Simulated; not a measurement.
# B2C4Li6, PBE: a self-consistent calculation at fixed positions

Program: an electronic-structure code (development build), plane waves with its own PAW datasets. The cell is a known structure type with other elements put in, then strained and with its atoms displaced. It was generated, and needn't be a real material.

## Input

Lengths are in Å, energies in eV and positions fractional. Keys for the starting density, mixing and convergence are left out.

```yaml
crystal:
  lattice:
    - [4.597925, 0.023545, 0.028841]
    - [0.023545, 4.584132, 0.014362]
    - [0.032666, 0.016266, 5.252902]
  atoms:
    - { symbol: B, position: [0.000271, 0.994043, 0.008239] }
    - { symbol: B, position: [0.500168, 0.497404, 0.496433] }
    - { symbol: C, position: [0.292433, 0.285962, 0.503295] }
    - { symbol: C, position: [0.205329, 0.797467, 3.5e-05] }
    - { symbol: C, position: [0.70642, 0.687862, 0.503053] }
    - { symbol: C, position: [0.78839, 0.211789, 0.997876] }
    - { symbol: Li, position: [0.013227, 0.505112, 0.24932] }
    - { symbol: Li, position: [0.005683, 0.491778, 0.761245] }
    - { symbol: Li, position: [0.491406, 0.00055, 0.259119] }
    - { symbol: Li, position: [0.506195, 0.009297, 0.74587] }
    - { symbol: Li, position: [0.005203, 0.992246, 0.498789] }
    - { symbol: Li, position: [0.496881, 0.508123, 0.000584] }
kpoints:
  mp_grid: { grid: [4, 4, 4], shift: [0.0, 0.5, 0.5] }
magnetization:
  spin_polarized: false
scf:
  occupations: { method: cold, width: 0.022 }
  lower_state_search: "off"
hamiltonian:
  pseudopotentials: { kind: paw }
  xc: pbe
basis:
  ecutwfc: 420
```

## Result

- Free energy: -2537.4588 eV per cell, -211.4549 eV per atom (its zero depends on the PAW datasets)
- Energy extrapolated to zero smearing: -2537.4590 eV per cell
- Valence electrons: 40
- k-points at the start of the run: 32
- Spin: not polarised

Electrons near each atom are the smooth valence density's integral over a sphere (radii in Å: B 1.15, C 1.06, Li 1.40). The spheres may overlap, only waves up to 11 Å⁻¹ are summed, and the values aren't ionic charges.

| Atom | Electrons |
|---|---|
| B 1 | 4.21 |
| B 2 | 4.26 |
| C 3 | 4.02 |
| C 4 | 4.12 |
| C 5 | 4.09 |
| C 6 | 3.96 |
| Li 7 | 3.42 |
| Li 8 | 3.45 |
| Li 9 | 3.39 |
| Li 10 | 3.42 |
| Li 11 | 3.48 |
| Li 12 | 3.61 |

Long-wave Fourier components of the smooth valence density, as its integral over the cell times exp(-iG·r), in electrons:

| h k l | d, Å | Re | Im |
|---|---|---|---|
| 1 0 0 | 4.598 | -0.07 | -0.43 |
| 0 1 0 | 4.584 | -0.26 | -0.10 |
| 1 0 1 | 3.481 | 2.13 | -0.07 |
| 0 1 1 | 3.464 | 2.36 | 0.14 |
| 0 1 -1 | 3.443 | 1.66 | 0.29 |
| 1 0 -1 | 3.438 | 2.74 | 0.10 |
| 1 1 0 | 3.263 | 0.05 | -0.13 |
| 1 -1 0 | 3.230 | -0.14 | -0.69 |
| 1 1 1 | 2.788 | 8.40 | 0.09 |
| 1 -1 1 | 2.757 | -8.52 | 0.36 |
| 1 1 -1 | 2.755 | 8.31 | 0.39 |
| 1 -1 -1 | 2.746 | -8.19 | 0.45 |
| 0 0 2 | 2.626 | 7.39 | 0.18 |
| 2 0 0 | 2.299 | 5.83 | -0.57 |

This state isn't known to be the ground state.
